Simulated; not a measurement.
# SnMnTe6, PBE with spin-orbit coupling: a self-consistent calculation at fixed positions

Program: an electronic-structure code (development build), plane waves with its own PAW datasets. The cell is a known structure type with other elements put in, at an estimated volume. It was generated, and needn't be a real material.

## Input

Lengths are in Å, energies in eV and positions fractional. Keys for the starting density, mixing and convergence are left out.

```yaml
crystal:
  lattice:
    - [3.561221, 6.168207, 0.0]
    - [-3.561221, 6.168207, 0.0]
    - [0.0, -4.112138, 6.203503]
  atoms:
    - { symbol: Sn, position: [0.0, 0.0, 0.0] }
    - { symbol: Mn, position: [0.5, 0.5, 0.5] }
    - { symbol: Te, position: [0.421, 0.809, 0.249] }
    - { symbol: Te, position: [0.019, 0.421, 0.249] }
    - { symbol: Te, position: [0.809, 0.019, 0.249] }
    - { symbol: Te, position: [0.579, 0.191, 0.751] }
    - { symbol: Te, position: [0.981, 0.579, 0.751] }
    - { symbol: Te, position: [0.191, 0.981, 0.751] }
kpoints:
  mp_grid: { grid: [3, 3, 3], shift: [0.0, 0.0, 0.5] }
magnetization:
  noncollinear: true
  spin_orbit: true
scf:
  occupations: { method: fermi_dirac }
hamiltonian:
  pseudopotentials: { kind: paw_fr }
  xc: pbe
basis:
  ecutwfc: 420
```

## Result

- Free energy: -51815.1505 eV per cell, -6476.8938 eV per atom (its zero depends on the PAW datasets)
- Energy extrapolated to zero smearing: -51814.9122 eV per cell
- Valence electrons: 125
- k-points at the start of the run: 6
- Spin: spinor wavefunctions, with every site's spin moment under 0.01 μB

Electrons near each atom are the smooth valence density's integral over a sphere (radii in Å: Sn 1.40, Mn 1.40, Te 1.40). The spheres may overlap, only waves up to 11 Å⁻¹ are summed, and the values aren't ionic charges.

| Atom | Electrons |
|---|---|
| Sn 1 | 12.58 |
| Mn 2 | 13.70 |
| Te 3 | 13.98 |
| Te 4 | 13.98 |
| Te 5 | 13.98 |
| Te 6 | 13.98 |
| Te 7 | 13.98 |
| Te 8 | 13.98 |

Long-wave Fourier components of the smooth valence density, as its integral over the cell times exp(-iG·r), in electrons:

| h k l | d, Å | Re | Im |
|---|---|---|---|
| 0 0 1 | 6.204 | -1.02 | 0.00 |
| 1 1 -1 | 5.855 | 11.3 | 0.00 |
| 0 1 0 | 5.855 | 11.3 | 0.00 |
| 1 0 0 | 5.855 | 11.3 | 0.00 |
| 1 1 0 | 5.141 | 15.5 | 0.00 |
| 0 1 -1 | 5.141 | 15.5 | 0.00 |
| 1 0 -1 | 5.141 | 15.5 | 0.00 |
| 0 1 1 | 3.714 | 28.5 | 0.00 |
| 1 0 1 | 3.714 | 28.5 | 0.00 |
| 1 1 -2 | 3.714 | 28.5 | 0.00 |
| 1 2 -1 | 3.561 | -7.84 | 0.00 |
| 1 -1 0 | 3.561 | -7.84 | 0.00 |
| 2 1 -1 | 3.561 | -7.84 | 0.00 |
| 1 1 1 | 3.187 | -11.7 | 0.00 |

A later search on this cell and these settings reached a state 313 meV per atom lower, so the state above isn't the ground state.
